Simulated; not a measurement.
# C2Cl6F6Si2, a composed functional: a self-consistent calculation at fixed positions

Program: an electronic-structure code (development build), plane waves with its own PAW datasets. The cell is strained, with displaced atoms. It was generated, and needn't be a real material.

## Input

Lengths are in Å, energies in eV and positions fractional. Keys for the starting density, mixing and convergence are left out.

```yaml
crystal:
  lattice:
    - [5.722695, 4.618758, -0.157186]
    - [5.943749, -4.893078, -0.091163]
    - [0.428732, 0.036805, -6.335023]
  atoms:
    - { symbol: C, position: [0.370372, 0.357849, 0.25734] }
    - { symbol: C, position: [0.654186, 0.643946, 0.758725] }
    - { symbol: Cl, position: [0.305482, 0.945157, 0.202975] }
    - { symbol: Cl, position: [0.036486, 0.697774, 0.809605] }
    - { symbol: Cl, position: [0.695813, 0.053125, 0.814886] }
    - { symbol: Cl, position: [0.945438, 0.306636, 0.181632] }
    - { symbol: F, position: [0.381081, 0.382312, 0.045896] }
    - { symbol: F, position: [0.627307, 0.644456, 0.974715] }
    - { symbol: Cl, position: [0.185273, 0.163372, 0.641586] }
    - { symbol: Cl, position: [0.817087, 0.821814, 0.360716] }
    - { symbol: Si, position: [0.191355, 0.177942, 0.316642] }
    - { symbol: Si, position: [0.809363, 0.812638, 0.695186] }
    - { symbol: F, position: [0.505168, 0.300909, 0.308072] }
    - { symbol: F, position: [0.712654, 0.46835, 0.661479] }
    - { symbol: F, position: [0.474914, 0.707105, 0.677175] }
    - { symbol: F, position: [0.283678, 0.523977, 0.318642] }
kpoints:
  mp_grid: { grid: [3, 3, 3], shift: [0.5, 0.0, 0.5] }
magnetization:
  spin_polarized: false
scf:
  occupations: { method: gaussian, width: 0.0764 }
  lower_state_search: "off"
hamiltonian:
  pseudopotentials: { kind: paw }
  xc: { exchange: slater, correlation: pbe }
basis:
  ecutwfc: 420
```

## Result

- Free energy: -12528.0092 eV per cell, -783.0006 eV per atom (its zero depends on the PAW datasets)
- Energy extrapolated to zero smearing: -12528.0092 eV per cell
- Valence electrons: 100
- k-points at the start of the run: 14
- Spin: not polarised

Electrons near each atom are the smooth valence density's integral over a sphere (radii in Å: C 1.06, Cl 1.28, F 0.96, Si 1.40). The spheres may overlap, only waves up to 11 Å⁻¹ are summed, and the values aren't ionic charges.

| Atom | Electrons |
|---|---|
| C 1 | 7.10 |
| C 2 | 4.77 |
| Cl 3 | 6.27 |
| Cl 4 | 6.33 |
| Cl 5 | 6.22 |
| Cl 6 | 6.19 |
| F 7 | 6.86 |
| F 8 | 6.77 |
| Cl 9 | 6.22 |
| Cl 10 | 6.19 |
| Si 11 | 4.27 |
| Si 12 | 4.63 |
| F 13 | 7.23 |
| F 14 | 6.66 |
| F 15 | 6.72 |
| F 16 | 6.81 |

Long-wave Fourier components of the smooth valence density, as its integral over the cell times exp(-iG·r), in electrons:

| h k l | d, Å | Re | Im |
|---|---|---|---|
| 0 1 0 | 7.533 | -14.5 | 1.06 |
| 1 0 0 | 7.188 | -15.2 | 0.30 |
| 0 0 1 | 6.324 | 0.29 | -1.43 |
| 1 1 0 | 5.807 | -3.43 | 0.06 |
| 0 1 1 | 4.956 | -21.3 | 1.90 |
| 1 0 1 | 4.914 | -22.6 | 2.71 |
| 1 -1 0 | 4.752 | 23.6 | -0.40 |
| 0 1 -1 | 4.738 | 15.3 | -1.52 |
| 1 0 -1 | 4.598 | 16.0 | -0.31 |
| 1 1 1 | 4.481 | 13.8 | 0.69 |
| 1 1 -1 | 4.099 | -13.6 | 1.54 |
| 1 -1 1 | 3.827 | -0.13 | 0.30 |
| 1 -1 -1 | 3.771 | -0.79 | 2.75 |
| 0 2 0 | 3.767 | -7.65 | 0.94 |

This state isn't known to be the ground state.
